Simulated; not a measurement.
# O6Se2Zn6N2, PBEsol: a self-consistent calculation at fixed positions

Program: an electronic-structure code (development build), plane waves with its own PAW datasets. The cell is a known structure type with other elements put in, at an estimated volume. It was generated, and needn't be a real material.

## Input

Lengths are in Å, energies in eV and positions fractional. Keys for the starting density, mixing and convergence are left out.

```yaml
crystal:
  lattice:
    - [4.06425, 2.346497, 3.641274]
    - [-4.06425, 2.346497, 3.641274]
    - [0.0, -4.692994, 3.641274]
  atoms:
    - { symbol: O, position: [0.1848, 0.1373, 0.8483] }
    - { symbol: O, position: [0.8483, 0.1848, 0.1373] }
    - { symbol: O, position: [0.1373, 0.8483, 0.1848] }
    - { symbol: O, position: [0.3483, 0.6373, 0.6848] }
    - { symbol: O, position: [0.6373, 0.6848, 0.3483] }
    - { symbol: O, position: [0.6848, 0.3483, 0.6373] }
    - { symbol: Se, position: [0.0, 0.0, 0.0] }
    - { symbol: Se, position: [0.5, 0.5, 0.5] }
    - { symbol: Zn, position: [0.9859, 0.8343, 0.5198] }
    - { symbol: Zn, position: [0.5198, 0.9859, 0.8343] }
    - { symbol: Zn, position: [0.8343, 0.5198, 0.9859] }
    - { symbol: Zn, position: [0.0198, 0.3343, 0.4859] }
    - { symbol: Zn, position: [0.3343, 0.4859, 0.0198] }
    - { symbol: Zn, position: [0.4859, 0.0198, 0.3343] }
    - { symbol: "N", position: [0.8523, 0.8523, 0.8523] }
    - { symbol: "N", position: [0.3523, 0.3523, 0.3523] }
kpoints:
  mp_grid: { grid: [3, 3, 3], shift: [0.5, 0.5, 0.5] }
magnetization:
  spin_polarized: false
scf:
  occupations: { method: fermi_dirac }
  lower_state_search: "off"
hamiltonian:
  pseudopotentials: { kind: paw }
  xc: pbesol
basis:
  ecutwfc: 420
```

## Result

- Free energy: -34638.4239 eV per cell, -2164.9015 eV per atom (its zero depends on the PAW datasets)
- Energy extrapolated to zero smearing: -34638.2871 eV per cell
- Valence electrons: 150
- k-points at the start of the run: 6
- Spin: not polarised

Electrons near each atom are the smooth valence density's integral over a sphere (radii in Å: O 0.95, Se 1.40, Zn 1.40, N 1.02). The spheres may overlap, only waves up to 11 Å⁻¹ are summed, and the values aren't ionic charges.

| Atom | Electrons |
|---|---|
| O 1 | 5.84 |
| O 2 | 5.84 |
| O 3 | 5.84 |
| O 4 | 5.84 |
| O 5 | 5.84 |
| O 6 | 5.84 |
| Se 7 | 18.96 |
| Se 8 | 18.96 |
| Zn 9 | 11.11 |
| Zn 10 | 11.11 |
| Zn 11 | 11.11 |
| Zn 12 | 11.11 |
| Zn 13 | 11.11 |
| Zn 14 | 11.11 |
| N 15 | 5.19 |
| N 16 | 5.19 |

Long-wave Fourier components of the smooth valence density, as its integral over the cell times exp(-iG·r), in electrons:

| h k l | d, Å | Re | Im |
|---|---|---|---|
| 1 0 1 | 4.315 | 15.7 | 0.42 |
| 1 1 0 | 4.315 | 15.7 | 0.42 |
| 0 1 1 | 4.315 | 15.7 | 0.42 |
| 0 1 -1 | 4.064 | 19.6 | 0.00 |
| 1 0 -1 | 4.064 | 19.6 | 0.00 |
| 1 -1 0 | 4.064 | 19.6 | 0.00 |
| 0 0 2 | 2.959 | 33.4 | 13.0 |
| 0 2 0 | 2.959 | 33.4 | 13.0 |
| 2 0 0 | 2.959 | 33.4 | 13.0 |
| 0 1 2 | 2.712 | -23.3 | 11.2 |
| 1 0 2 | 2.712 | 23.3 | -11.2 |
| 0 2 1 | 2.712 | 23.3 | -11.2 |
| 1 2 0 | 2.712 | -23.3 | 11.2 |
| 2 0 1 | 2.712 | -23.3 | 11.2 |

This state isn't known to be the ground state.
